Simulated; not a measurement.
# Te2Ga4Se4B, a composed functional: a self-consistent calculation at fixed positions

Program: an electronic-structure code (development build), plane waves with its own PAW datasets. The cell is a crystal's, with a point defect. It was generated, and needn't be a real material.

## Input

Lengths are in Å, energies in eV and positions fractional. Keys for the starting density, mixing and convergence are left out.

```yaml
crystal:
  lattice:
    - [0.014298, 7.278844, -0.014905]
    - [7.324869, 0.014298, -0.071926]
    - [3.722679, 3.657574, -5.500479]
  atoms:
    - { symbol: Te, position: [0.019508, 0.021502, 0.956302] }
    - { symbol: Te, position: [0.763291, 0.276377, 0.458201] }
    - { symbol: Ga, position: [0.613425, 0.403528, 0.182594] }
    - { symbol: Ga, position: [0.160377, 0.460893, 0.685251] }
    - { symbol: Ga, position: [0.212369, 0.414932, 0.178025] }
    - { symbol: Ga, position: [0.16041, 0.862656, 0.673698] }
    - { symbol: Se, position: [0.94817, 0.662123, 0.668202] }
    - { symbol: Se, position: [0.424151, 0.647251, 0.156806] }
    - { symbol: Se, position: [0.396053, 0.680486, 0.649932] }
    - { symbol: Se, position: [0.417615, 0.198424, 0.168075] }
    - { symbol: B, position: [0.617155, 0.002758, 0.927553] }
kpoints:
  mp_grid: { grid: [3, 3, 4], shift: [0.5, 0.5, 0.0] }
magnetization:
  spin_polarized: false
scf:
  occupations: { method: fermi_dirac }
  lower_state_search: "off"
hamiltonian:
  pseudopotentials: { kind: paw }
  xc: { exchange: { slater: 0.32, b88: 0.68 }, correlation: pbe }
total_charge: 2
basis:
  ecutwfc: 420
```

## Result

- Free energy: -50780.5897 eV per cell, -4616.4172 eV per atom (its zero depends on the PAW datasets)
- Energy extrapolated to zero smearing: -50780.5441 eV per cell
- Valence electrons: 149
- k-points at the start of the run: 19
- Spin: not polarised

Electrons near each atom are the smooth valence density's integral over a sphere (radii in Å: Te 1.40, Ga 1.40, Se 1.40, B 1.15). The spheres may overlap, only waves up to 11 Å⁻¹ are summed, and the values aren't ionic charges.

| Atom | Electrons |
|---|---|
| Te 1 | 13.90 |
| Te 2 | 13.96 |
| Ga 3 | 12.35 |
| Ga 4 | 12.43 |
| Ga 5 | 12.28 |
| Ga 6 | 12.41 |
| Se 7 | 15.28 |
| Se 8 | 15.24 |
| Se 9 | 15.23 |
| Se 10 | 15.24 |
| B 11 | 2.02 |

Long-wave Fourier components of the smooth valence density, as its integral over the cell times exp(-iG·r), in electrons:

| h k l | d, Å | Re | Im |
|---|---|---|---|
| 0 1 1 | 6.137 | -28.2 | -0.12 |
| 1 0 1 | 6.067 | -1.24 | 32.2 |
| 1 0 0 | 6.044 | -3.65 | -27.3 |
| 0 1 0 | 6.027 | -27.2 | 1.28 |
| 0 0 1 | 5.456 | 1.15 | 0.88 |
| 1 1 1 | 5.173 | -1.94 | 0.61 |
| 1 -1 0 | 5.153 | -3.34 | 0.37 |
| 1 1 2 | 3.785 | 30.9 | -15.7 |
| 1 -1 -1 | 3.767 | 31.4 | 15.9 |
| 1 -1 1 | 3.726 | 29.3 | -11.1 |
| 1 1 0 | 3.723 | 29.2 | 12.2 |
| 0 2 1 | 3.662 | 28.9 | 1.28 |
| 2 0 1 | 3.639 | 27.9 | 0.44 |
| 0 1 2 | 3.284 | 45.8 | 20.4 |

This state isn't known to be the ground state.
